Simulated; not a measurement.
# Yb2H2Er2Co2, PBE +U: a self-consistent calculation at fixed positions

Program: an electronic-structure code (development build), plane waves with its own PAW datasets. The cell is a known structure type with other elements put in, at an estimated volume. It was generated, and needn't be a real material.

## Input

Lengths are in Å, energies in eV and positions fractional. Keys for the starting density, mixing and convergence are left out.

```yaml
crystal:
  lattice:
    - [4.01373571, 0.0, 0.0]
    - [0.0, 4.01373571, 0.0]
    - [0.0, 0.0, 7.68471557]
  atoms:
    - { symbol: Yb, position: [0.25, 0.25, 0.6709] }
    - { symbol: Yb, position: [0.75, 0.75, 0.3291] }
    - { symbol: H, position: [0.25, 0.75, 0.5] }
    - { symbol: H, position: [0.75, 0.25, 0.5] }
    - { symbol: Er, position: [0.25, 0.25, 0.1643] }
    - { symbol: Er, position: [0.75, 0.75, 0.8357] }
    - { symbol: Co, position: [0.75, 0.25, 0.0] }
    - { symbol: Co, position: [0.25, 0.75, 0.0] }
kpoints:
  mp_grid: { grid: [5, 5, 3], shift: [0.0, 0.0, 0.0] }
magnetization:
  spin_polarized: true
scf:
  occupations: { method: fermi_dirac }
hamiltonian:
  pseudopotentials: { kind: paw }
  xc: pbe
  hubbard:
    projectors: all-electron-ortho-atomic
    sites:
      - { species: Co, l: d, u_eff: 6.32 }
      - { species: Er, l: f, u_eff: 4.1 }
      - { species: Yb, l: f, u_eff: 6.14 }
total_charge: -2
basis:
  ecutwfc: 420
```

## Result

- Free energy: -62002.6247 eV per cell, -7750.3281 eV per atom (its zero depends on the PAW datasets)
- Energy extrapolated to zero smearing: -62002.5221 eV per cell
- Valence electrons: 130
- k-points at the start of the run: 38 (the crystal's symmetry wasn't imposed)
- Spin: collinear
- Total spin moment of the cell: about -6.0 μB

Electrons near each atom are the smooth valence density's integral over a sphere (radii in Å: Yb 1.40, H 0.66, Er 1.40, Co 1.39). The spheres may overlap, only waves up to 11 Å⁻¹ are summed, and the values aren't ionic charges. The spin moments are the program's own, from other spheres that don't overlap.

| Atom | Electrons | Spin moment, μB |
|---|---|---|
| Yb 1 | 22.38 | -0.07 |
| Yb 2 | 22.38 | -0.07 |
| H 3 | 0.64 | -0.02 |
| H 4 | 0.64 | -0.02 |
| Er 5 | 20.68 | -3.13 |
| Er 6 | 20.68 | -3.13 |
| Co 7 | 17.46 | 1.03 |
| Co 8 | 17.46 | 1.03 |

Long-wave Fourier components of the smooth valence density, as its integral over the cell times exp(-iG·r), in electrons:

| h k l | d, Å | Re | Im |
|---|---|---|---|
| 0 0 1 | 7.685 | 30.1 | 0.00 |
| 0 0 2 | 3.842 | -6.25 | 0.00 |
| 0 1 1 | 3.558 | 4.44 | 0.00 |
| 0 1 -1 | 3.558 | -4.44 | 0.00 |
| 1 0 1 | 3.558 | 4.44 | 0.00 |
| 1 0 -1 | 3.558 | -4.44 | 0.00 |
| 1 1 0 | 2.838 | -33.5 | 0.00 |
| 1 -1 0 | 2.838 | 33.5 | 0.00 |
| 0 1 2 | 2.776 | -50.4 | 0.00 |
| 0 1 -2 | 2.776 | 50.4 | 0.00 |
| 1 0 2 | 2.776 | -50.4 | 0.00 |
| 1 0 -2 | 2.776 | 50.4 | 0.00 |
| 1 1 1 | 2.662 | 23.5 | 0.00 |
| 1 1 -1 | 2.662 | 23.5 | 0.00 |

This state isn't known to be the ground state. An open f shell has many self-consistent states, and a run often ends in a higher one.
